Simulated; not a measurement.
# SbSe4Na3, ωPBEh: a self-consistent calculation at fixed positions

Program: an electronic-structure code (development build), plane waves with its own PAW datasets. The cell is strained, with displaced atoms. It was generated, and needn't be a real material.

## Input

Lengths are in Å, energies in eV and positions fractional. Keys for the starting density, mixing and convergence are left out.

```yaml
crystal:
  lattice:
    - [-3.775655, 3.731324, 3.703313]
    - [3.832079, -3.803755, 3.832168]
    - [3.755267, 3.783366, -3.775743]
  atoms:
    - { symbol: Sb, position: [0.020677, 0.015226, 0.013639] }
    - { symbol: Se, position: [0.378548, 0.386674, 0.394503] }
    - { symbol: Se, position: [0.616144, 0.990067, 0.001874] }
    - { symbol: Se, position: [0.995168, 0.99632, 0.610597] }
    - { symbol: Se, position: [0.001941, 0.619546, 0.993573] }
    - { symbol: Na, position: [0.006466, 0.510954, 0.50458] }
    - { symbol: Na, position: [0.511389, 0.016697, 0.518758] }
    - { symbol: Na, position: [0.496367, 0.49955, 0.005124] }
kpoints:
  mp_grid: { grid: [2, 2, 2], shift: [0, 0, 0] }
magnetization:
  spin_polarized: false
scf:
  occupations: { method: fermi_dirac }
hamiltonian:
  pseudopotentials: { kind: paw }
  xc: wpbeh
basis:
  ecutwfc: 420
```

## Result

The hybrid ran on the mesh above. Its free energy and density were then corrected to a 4×4×4 mesh, by adding the change that a PBE run showed between the two meshes.

- Free energy: -32833.8541 eV per cell, -4104.2318 eV per atom (its zero depends on the PAW datasets)
- Valence electrons: 106
- k-points at the start of the run: 8
- Spin: not polarised

Electrons near each atom are the smooth valence density's integral over a sphere (radii in Å: Sb 1.40, Se 1.40, Na 1.40). The spheres may overlap, only waves up to 11 Å⁻¹ are summed, and the values aren't ionic charges.

| Atom | Electrons |
|---|---|
| Sb 1 | 13.16 |
| Se 2 | 15.05 |
| Se 3 | 14.99 |
| Se 4 | 14.98 |
| Se 5 | 14.98 |
| Na 6 | 8.20 |
| Na 7 | 8.19 |
| Na 8 | 8.19 |

Long-wave Fourier components of the smooth valence density, as the integral over the cell of the density times exp(-iG·r), in electrons:

| h k l | d, Å | Re | Im |
|---|---|---|---|
| 0 1 0 | 5.386 | 11.4 | 0.16 |
| 0 1 -1 | 5.372 | 11.9 | 1.67 |
| 1 -1 0 | 5.352 | 12.1 | 0.63 |
| 0 0 1 | 5.325 | 10.5 | 0.63 |
| 1 0 -1 | 5.306 | 11.1 | 0.08 |
| 1 0 0 | 5.270 | 11.6 | -1.57 |
| 1 -1 -1 | 3.793 | -6.21 | 2.27 |
| 1 1 -1 | 3.767 | -4.30 | -2.93 |
| 1 -1 1 | 3.757 | -4.56 | -1.93 |
| 1 -2 0 | 3.120 | -1.80 | 26.6 |
| 0 2 -1 | 3.116 | -2.68 | -24.4 |
| 1 -2 1 | 3.107 | -1.80 | 26.6 |
| 0 1 1 | 3.088 | -1.66 | 25.3 |
| 0 1 -2 | 3.081 | -1.60 | 27.8 |

This state isn't known to be the ground state.
